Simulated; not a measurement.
# NdRh3B2, r2SCAN: a self-consistent calculation at fixed positions

Program: an electronic-structure code (development build), plane waves with its own PAW datasets. The cell is strained, with displaced atoms. It was generated, and needn't be a real material.

## Input

Lengths are in Å, energies in eV and positions fractional. Keys for the starting density, mixing and convergence are left out.

```yaml
crystal:
  lattice:
    - [5.247644, -0.069361, 0.025365]
    - [-2.68389, 4.765508, 0.000438]
    - [0.01447, 0.008643, 3.040185]
  atoms:
    - { symbol: Nd, position: [0.004861, 0.004788, 0.990344] }
    - { symbol: Rh, position: [0.51242, 0.006631, 0.491881] }
    - { symbol: Rh, position: [0.503292, 0.506944, 0.500649] }
    - { symbol: Rh, position: [0.00125, 0.497174, 0.495657] }
    - { symbol: B, position: [0.327392, 0.668273, 0.999033] }
    - { symbol: B, position: [0.665825, 0.331222, 0.007177] }
kpoints:
  mp_grid: { grid: [4, 4, 6], shift: [0.5, 0.0, 0.0] }
magnetization:
  spin_polarized: false
scf:
  occupations: { method: fermi_dirac }
  lower_state_search: standard
hamiltonian:
  pseudopotentials: { kind: paw }
  xc: r2scan
basis:
  ecutwfc: 500
```

## Result

- Free energy: -26905.7011 eV per cell, -4484.2835 eV per atom (its zero depends on the PAW datasets)
- Energy extrapolated to zero smearing: -26905.5537 eV per cell
- Valence electrons: 71
- k-points at the start of the run: 48
- Spin: not polarised

Electrons near each atom are the smooth valence density's integral over a sphere (radii in Å: Nd 1.40, Rh 1.40, B 1.15). The spheres may overlap, only waves up to 11 Å⁻¹ are summed, and the values aren't ionic charges.

| Atom | Electrons |
|---|---|
| Nd 1 | 11.71 |
| Rh 2 | 16.79 |
| Rh 3 | 16.79 |
| Rh 4 | 16.90 |
| B 5 | 3.15 |
| B 6 | 3.16 |

Long-wave Fourier components of the smooth valence density, as its integral over the cell times exp(-iG·r), in electrons:

| h k l | d, Å | Re | Im |
|---|---|---|---|
| 0 1 0 | 4.730 | -6.15 | -0.53 |
| 1 -1 0 | 4.639 | -6.26 | 1.14 |
| 1 0 0 | 4.538 | -6.05 | 0.91 |
| 0 0 1 | 3.040 | -23.1 | -0.47 |
| 1 -2 0 | 2.734 | -1.97 | -0.93 |
| 1 1 0 | 2.672 | -2.01 | 0.18 |
| 2 -1 0 | 2.623 | -2.17 | -0.84 |
| 0 1 1 | 2.564 | 13.3 | 0.07 |
| 0 1 -1 | 2.551 | 13.4 | -0.09 |
| 1 -1 1 | 2.549 | 13.2 | 0.30 |
| 1 0 1 | 2.539 | 13.3 | -0.49 |
| 1 -1 -1 | 2.536 | 13.1 | -1.89 |
| 1 0 -1 | 2.513 | 12.9 | -1.50 |
| 0 2 0 | 2.365 | 28.7 | -1.42 |

This state isn't known to be the ground state.
